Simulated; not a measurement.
# Th4Se8, PBE: a self-consistent calculation at fixed positions

Program: an electronic-structure code (development build), plane waves with its own PAW datasets. The cell is a known structure type with other elements put in, at an estimated volume, with no exact symmetry. It was generated, and needn't be a real material.

## Input

Lengths are in Å, energies in eV and positions fractional. Keys for the starting density, mixing and convergence are left out.

```yaml
crystal:
  lattice:
    - [9.02258272, -0.02578745, -0.04796593]
    - [-0.02173573, 7.70735188, 0.01805381]
    - [-0.0237516, 0.01060701, 4.41475583]
  atoms:
    - { symbol: Th, position: [0.1232, 0.251055, 0.29174] }
    - { symbol: Th, position: [0.871016, 0.765715, 0.743163] }
    - { symbol: Th, position: [0.620697, 0.252649, 0.766895] }
    - { symbol: Th, position: [0.369695, 0.756496, 0.259579] }
    - { symbol: Se, position: [0.054302, 0.845418, 0.243813] }
    - { symbol: Se, position: [0.931258, 0.152047, 0.757762] }
    - { symbol: Se, position: [0.566158, 0.636827, 0.719664] }
    - { symbol: Se, position: [0.439619, 0.357287, 0.244678] }
    - { symbol: Se, position: [0.82883, 0.453636, 0.264185] }
    - { symbol: Se, position: [0.181414, 0.557662, 0.764483] }
    - { symbol: Se, position: [0.319587, 0.017675, 0.747624] }
    - { symbol: Se, position: [0.677845, 0.963295, 0.264294] }
kpoints:
  mp_grid: { grid: [2, 3, 4], shift: [0.5, 0.5, 0.0] }
magnetization:
  spin_polarized: false
scf:
  occupations: { method: fermi_dirac }
hamiltonian:
  pseudopotentials: { kind: paw }
  xc: pbe
basis:
  ecutwfc: 420
```

## Result

- Free energy: -96707.4581 eV per cell, -8058.9548 eV per atom (its zero depends on the PAW datasets)
- Energy extrapolated to zero smearing: -96707.4542 eV per cell
- Valence electrons: 176
- k-points at the start of the run: 12
- Spin: not polarised

Electrons near each atom are the smooth valence density's integral over a sphere (radii in Å: Th 1.40, Se 1.40). The spheres may overlap, only waves up to 11 Å⁻¹ are summed, and the values aren't ionic charges.

| Atom | Electrons |
|---|---|
| Th 1 | 8.45 |
| Th 2 | 8.50 |
| Th 3 | 8.49 |
| Th 4 | 8.50 |
| Se 5 | 15.26 |
| Se 6 | 15.23 |
| Se 7 | 15.21 |
| Se 8 | 15.23 |
| Se 9 | 15.03 |
| Se 10 | 15.04 |
| Se 11 | 15.08 |
| Se 12 | 15.05 |

Long-wave Fourier components of the smooth valence density, as the integral over the cell of the density times exp(-iG·r), in electrons:

| h k l | d, Å | Re | Im |
|---|---|---|---|
| 1 0 0 | 9.022 | 0.53 | 1.10 |
| 0 1 0 | 7.707 | 0.19 | 2.54 |
| 1 -1 0 | 5.877 | 4.00 | -0.20 |
| 1 1 0 | 5.844 | 12.4 | 0.84 |
| 2 0 0 | 4.511 | 4.81 | 1.84 |
| 0 0 1 | 4.415 | -4.04 | 0.02 |
| 1 0 -1 | 3.982 | -7.69 | -1.47 |
| 1 0 1 | 3.949 | 11.5 | -3.20 |
| 2 -1 0 | 3.903 | -17.2 | 3.74 |
| 2 1 0 | 3.884 | 12.6 | -0.79 |
| 0 2 0 | 3.854 | 7.13 | 2.99 |
| 0 1 1 | 3.838 | -1.56 | -0.67 |
| 0 1 -1 | 3.823 | 2.73 | -2.25 |
| 1 -2 0 | 3.551 | -1.62 | 0.71 |

This state isn't known to be the ground state.
